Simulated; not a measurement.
# O2AgFe, a composed functional: a self-consistent calculation at fixed positions

Program: an electronic-structure code (development build), plane waves with its own PAW datasets. The cell is a known structure type with other elements put in, at an estimated volume. It was generated, and needn't be a real material.

## Input

Lengths are in Å, energies in eV and positions fractional. Keys for the starting density, mixing and convergence are left out.

```yaml
crystal:
  lattice:
    - [0.0, 2.791381, 0.0]
    - [3.01896, -1.39569, 0.0]
    - [1.802283, 0.0, -5.551139]
  atoms:
    - { symbol: O, position: [0.1457, 0.2914, 0.301] }
    - { symbol: O, position: [0.8543, 0.7086, 0.699] }
    - { symbol: Ag, position: [0.0, 0.0, 0.0] }
    - { symbol: Fe, position: [0.5, 0.0, 0.5], spin: 4.0 }
kpoints:
  mp_grid: { grid: [4, 4, 2], shift: [0, 0, 0] }
magnetization:
  spin_polarized: true
scf:
  occupations: { method: gaussian, width: 0.0326 }
hamiltonian:
  pseudopotentials: { kind: paw }
  xc:
    exchange: pbe
    correlation: pbe
    exx: { coeff: 0.111, omega: 0.162 }
basis:
  ecutwfc: 420
```

## Result

The hybrid ran on the mesh above. Its free energy and density were then corrected to a 7×6×3 mesh, by adding the change that a PBE run showed between the two meshes.

- Free energy: -13204.1875 eV per cell, -3301.0469 eV per atom (its zero depends on the PAW datasets)
- Valence electrons: 47
- k-points at the start of the run: 14
- Spin: collinear
- Total spin moment of the cell: about 3.0 μB

Electrons near each atom are the smooth valence density's integral over a sphere (radii in Å: O 0.95, Ag 1.40, Fe 1.40). The spheres may overlap, only waves up to 11 Å⁻¹ are summed, and the values aren't ionic charges. The spin moments are the program's own, from other spheres that don't overlap.

| Atom | Electrons | Spin moment, μB |
|---|---|---|
| O 1 | 5.71 | 0.07 |
| O 2 | 5.71 | 0.07 |
| Ag 3 | 18.05 | 0.01 |
| Fe 4 | 16.61 | 2.48 |

Long-wave Fourier components of the smooth valence density, as the integral over the cell of the density times exp(-iG·r), in electrons:

| h k l | d, Å | Re | Im |
|---|---|---|---|
| 0 0 1 | 5.551 | -0.99 | 0.00 |
| 0 1 1 | 2.949 | -5.90 | 0.00 |
| 0 1 0 | 2.871 | 20.9 | 0.00 |
| 0 0 2 | 2.776 | 16.0 | 0.00 |
| 1 0 0 | 2.510 | 5.55 | 0.00 |
| 1 -1 0 | 2.510 | 5.55 | 0.00 |
| 1 0 1 | 2.413 | 13.3 | 0.00 |
| 1 -1 -1 | 2.413 | 13.3 | 0.00 |
| 0 1 2 | 2.400 | 26.1 | 0.00 |
| 0 1 -1 | 2.279 | 7.62 | 0.00 |
| 1 0 -1 | 2.180 | 22.3 | 0.00 |
| 1 -1 1 | 2.180 | 22.3 | 0.00 |
| 1 -1 -2 | 2.001 | -0.06 | 0.00 |
| 1 0 2 | 2.001 | -0.06 | 0.00 |

This state isn't known to be the ground state. The atoms' spin moments are those before the correction to the finer mesh. A hybrid can settle in a wrong state on a partly filled d or f shell, so these values are doubtful.
